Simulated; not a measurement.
# SrSbZr2F11, r2SCAN: a self-consistent calculation at fixed positions

Program: an electronic-structure code (development build), plane waves with its own PAW datasets. The cell is a known structure type with other elements put in, at an estimated volume, with no exact symmetry. It was generated, and needn't be a real material.

## Input

Lengths are in Å, energies in eV and positions fractional. Keys for the starting density, mixing and convergence are left out.

```yaml
crystal:
  lattice:
    - [4.72640854, 3.60183078, -0.01228935]
    - [4.75822388, -3.64471017, -0.04499665]
    - [3.60915226, -0.0497645, -7.21013654]
  atoms:
    - { symbol: Sr, position: [0.994879, 0.004396, 0.988854] }
    - { symbol: Sb, position: [0.001291, 0.998019, 0.507464] }
    - { symbol: Zr, position: [0.494981, 0.495816, 0.764065] }
    - { symbol: Zr, position: [0.498849, 0.49632, 0.238868] }
    - { symbol: F, position: [0.506588, 0.485833, 0.499225] }
    - { symbol: F, position: [0.321669, 0.68419, 0.003312] }
    - { symbol: F, position: [0.661947, 0.341786, 0.993258] }
    - { symbol: F, position: [0.267817, 0.254863, 0.355602] }
    - { symbol: F, position: [0.756453, 0.739085, 0.64717] }
    - { symbol: F, position: [0.254642, 0.258091, 0.893865] }
    - { symbol: F, position: [0.735962, 0.735624, 0.11193] }
    - { symbol: F, position: [0.226324, 0.816125, 0.696707] }
    - { symbol: F, position: [0.206781, 0.768849, 0.291037] }
    - { symbol: F, position: [0.76959, 0.186584, 0.31035] }
    - { symbol: F, position: [0.80501, 0.20835, 0.69459] }
kpoints:
  mp_grid: { grid: [4, 3, 3], shift: [0.0, 0.5, 0.0] }
magnetization:
  spin_polarized: false
scf:
  occupations: { method: fermi_dirac }
  lower_state_search: "off"
hamiltonian:
  pseudopotentials: { kind: paw }
  xc: r2scan
basis:
  ecutwfc: 500
```

## Result

- Free energy: -27369.5153 eV per cell, -1824.6344 eV per atom (its zero depends on the PAW datasets)
- Energy extrapolated to zero smearing: -27369.3461 eV per cell
- Valence electrons: 126
- k-points at the start of the run: 19
- Spin: not polarised

Electrons near each atom are the smooth valence density's integral over a sphere (radii in Å: Sr 1.40, Sb 1.40, Zr 1.40, F 0.96). The spheres may overlap, only waves up to 11 Å⁻¹ are summed, and the values aren't ionic charges.

| Atom | Electrons |
|---|---|
| Sr 1 | 8.13 |
| Sb 2 | 12.93 |
| Zr 3 | 10.07 |
| Zr 4 | 10.21 |
| F 5 | 6.78 |
| F 6 | 6.77 |
| F 7 | 6.78 |
| F 8 | 6.78 |
| F 9 | 6.76 |
| F 10 | 6.80 |
| F 11 | 6.79 |
| F 12 | 6.76 |
| F 13 | 6.75 |
| F 14 | 6.75 |
| F 15 | 6.76 |

Long-wave Fourier components of the smooth valence density, as its integral over the cell times exp(-iG·r), in electrons:

| h k l | d, Å | Re | Im |
|---|---|---|---|
| 0 0 1 | 7.188 | -3.01 | 1.07 |
| 0 1 0 | 5.513 | -5.28 | -0.42 |
| 1 0 0 | 5.492 | -6.97 | -0.42 |
| 0 1 1 | 5.198 | -9.38 | 3.33 |
| 1 0 1 | 5.133 | -9.94 | 1.37 |
| 1 1 1 | 4.689 | -2.86 | -0.65 |
| 1 1 0 | 4.228 | 51.2 | 1.25 |
| 1 0 -1 | 3.861 | -5.45 | -3.42 |
| 0 1 -1 | 3.849 | -7.31 | -0.32 |
| 1 1 2 | 3.683 | -3.45 | -1.22 |
| 1 -1 0 | 3.623 | 32.2 | -1.70 |
| 0 0 2 | 3.594 | 0.24 | 0.00 |
| 0 1 2 | 3.540 | 36.2 | -2.06 |
| 1 0 2 | 3.504 | 33.9 | -1.00 |

This state isn't known to be the ground state.
